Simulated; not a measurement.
# TiSe2, HSE06: a self-consistent calculation at fixed positions

Program: an electronic-structure code (development build), plane waves with its own PAW datasets. The cell is strained, with displaced atoms. It was generated, and needn't be a real material.

## Input

Lengths are in Å, energies in eV and positions fractional. Keys for the starting density, mixing and convergence are left out.

```yaml
crystal:
  lattice:
    - [3.537907, -0.002851, 0.001744]
    - [-1.771422, 3.069124, -0.00192]
    - [0.00296, -0.002054, 6.020576]
  atoms:
    - { symbol: Ti, position: [0.002397, 0.013302, 0.987559], spin: 1.0 }
    - { symbol: Se, position: [0.329877, 0.696062, 0.245355] }
    - { symbol: Se, position: [0.607493, 0.368753, 0.729305] }
kpoints:
  mp_grid: { grid: [4, 4, 2], shift: [0, 0, 0] }
magnetization:
  spin_polarized: true
scf:
  occupations: { method: fermi_dirac }
hamiltonian:
  pseudopotentials: { kind: paw }
  xc: hse06
basis:
  ecutwfc: 420
```

## Result

The hybrid ran on the mesh above. Its free energy and density were then corrected to a 6×6×3 mesh, by adding the change that a PBE run showed between the two meshes.

- Free energy: -13443.6758 eV per cell, -4481.2253 eV per atom (its zero depends on the PAW datasets)
- Valence electrons: 44
- k-points at the start of the run: 20
- Spin: collinear, with every site's spin moment under 0.01 μB

Electrons near each atom are the smooth valence density's integral over a sphere (radii in Å: Ti 1.40, Se 1.40). The spheres may overlap, only waves up to 11 Å⁻¹ are summed, and the values aren't ionic charges.

| Atom | Electrons |
|---|---|
| Ti 1 | 10.90 |
| Se 2 | 15.09 |
| Se 3 | 15.11 |

Long-wave Fourier components of the smooth valence density, as its integral over the cell times exp(-iG·r), in electrons:

| h k l | d, Å | Re | Im |
|---|---|---|---|
| 0 0 1 | 6.021 | 8.77 | 0.68 |
| 0 1 0 | 3.068 | -3.92 | 1.71 |
| 1 -1 0 | 3.067 | 0.69 | -2.32 |
| 1 0 0 | 3.063 | -6.66 | -2.91 |
| 0 0 2 | 3.010 | -14.4 | -2.33 |
| 1 -1 1 | 2.734 | 24.0 | 10.1 |
| 0 1 -1 | 2.734 | -9.79 | 3.69 |
| 0 1 1 | 2.733 | 24.4 | -2.26 |
| 1 -1 -1 | 2.732 | -11.4 | -6.09 |
| 1 0 1 | 2.730 | -7.85 | -3.71 |
| 1 0 -1 | 2.729 | 22.6 | 1.28 |
| 1 -1 2 | 2.150 | 8.32 | 3.28 |
| 0 1 -2 | 2.149 | 14.3 | -4.74 |
| 0 1 2 | 2.148 | 12.4 | 0.04 |

This state isn't known to be the ground state.
